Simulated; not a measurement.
# NiF6Mg, PBE +U: a self-consistent calculation at fixed positions

Program: an electronic-structure code (development build), plane waves with its own PAW datasets. The cell is a known structure type with other elements put in, at an estimated volume. It was generated, and needn't be a real material.

## Input

Lengths are in Å, energies in eV and positions fractional. Keys for the starting density, mixing and convergence are left out.

```yaml
crystal:
  lattice:
    - [5.135106, 0.0, 0.0]
    - [-2.567553, 4.447137, 0.0]
    - [0.0, -2.964755, 4.418955]
  atoms:
    - { symbol: Ni, position: [0.0, 0.0, 0.0] }
    - { symbol: F, position: [0.245, 0.9, 0.76] }
    - { symbol: F, position: [0.86, 0.105, 0.76] }
    - { symbol: F, position: [0.655, 0.515, 0.76] }
    - { symbol: F, position: [0.755, 0.1, 0.24] }
    - { symbol: F, position: [0.14, 0.895, 0.24] }
    - { symbol: F, position: [0.345, 0.485, 0.24] }
    - { symbol: Mg, position: [0.5, 0.0, 0.5] }
kpoints:
  mp_grid: { grid: [4, 5, 4], shift: [0.0, 0.5, 0.5] }
magnetization:
  spin_polarized: true
scf:
  occupations: { method: gaussian, width: 0.022 }
hamiltonian:
  pseudopotentials: { kind: paw }
  xc: pbe
  hubbard:
    projectors: all-electron-ortho-atomic
    sites: [{ species: Ni, l: d, u_eff: 4.84 }]
    double_counting: amf
basis:
  ecutwfc: 420
```

## Result

- Free energy: -12616.0543 eV per cell, -1577.0068 eV per atom (its zero depends on the PAW datasets)
- Energy extrapolated to zero smearing: -12616.0543 eV per cell
- Valence electrons: 70
- k-points at the start of the run: 40
- Spin: collinear, with every site's spin moment under 0.01 μB

Electrons near each atom are the smooth valence density's integral over a sphere (radii in Å: Ni 1.38, F 0.96, Mg 1.40). The spheres may overlap, only waves up to 11 Å⁻¹ are summed, and the values aren't ionic charges.

| Atom | Electrons |
|---|---|
| Ni 1 | 18.47 |
| F 2 | 6.68 |
| F 3 | 6.68 |
| F 4 | 6.68 |
| F 5 | 6.68 |
| F 6 | 6.68 |
| F 7 | 6.68 |
| Mg 8 | 9.85 |

Eigenvalues of the Hubbard occupation matrices (spin up; spin down):

- Ni 1 3d: 0.45 0.45 1.00 1.00 1.00; 0.45 0.45 1.00 1.00 1.00

Long-wave Fourier components of the smooth valence density, as its integral over the cell times exp(-iG·r), in electrons:

| h k l | d, Å | Re | Im |
|---|---|---|---|
| 0 0 1 | 4.419 | 9.44 | 0.00 |
| 0 1 -1 | 4.216 | 8.28 | 0.00 |
| 1 0 0 | 4.216 | 8.28 | 0.00 |
| 1 -1 0 | 4.216 | 8.28 | 0.00 |
| 1 0 -1 | 3.693 | 29.0 | 0.00 |
| 1 -1 1 | 3.693 | 29.0 | 0.00 |
| 0 1 0 | 3.693 | 29.0 | 0.00 |
| 0 1 -2 | 2.657 | 13.0 | 0.00 |
| 1 0 1 | 2.657 | 13.0 | 0.00 |
| 1 -1 -1 | 2.657 | 13.0 | 0.00 |
| 2 -1 0 | 2.568 | 5.75 | 0.00 |
| 1 1 -1 | 2.568 | 5.75 | 0.00 |
| 1 -2 1 | 2.568 | 5.75 | 0.00 |
| 0 1 1 | 2.277 | 4.80 | 0.00 |

This state isn't known to be the ground state.
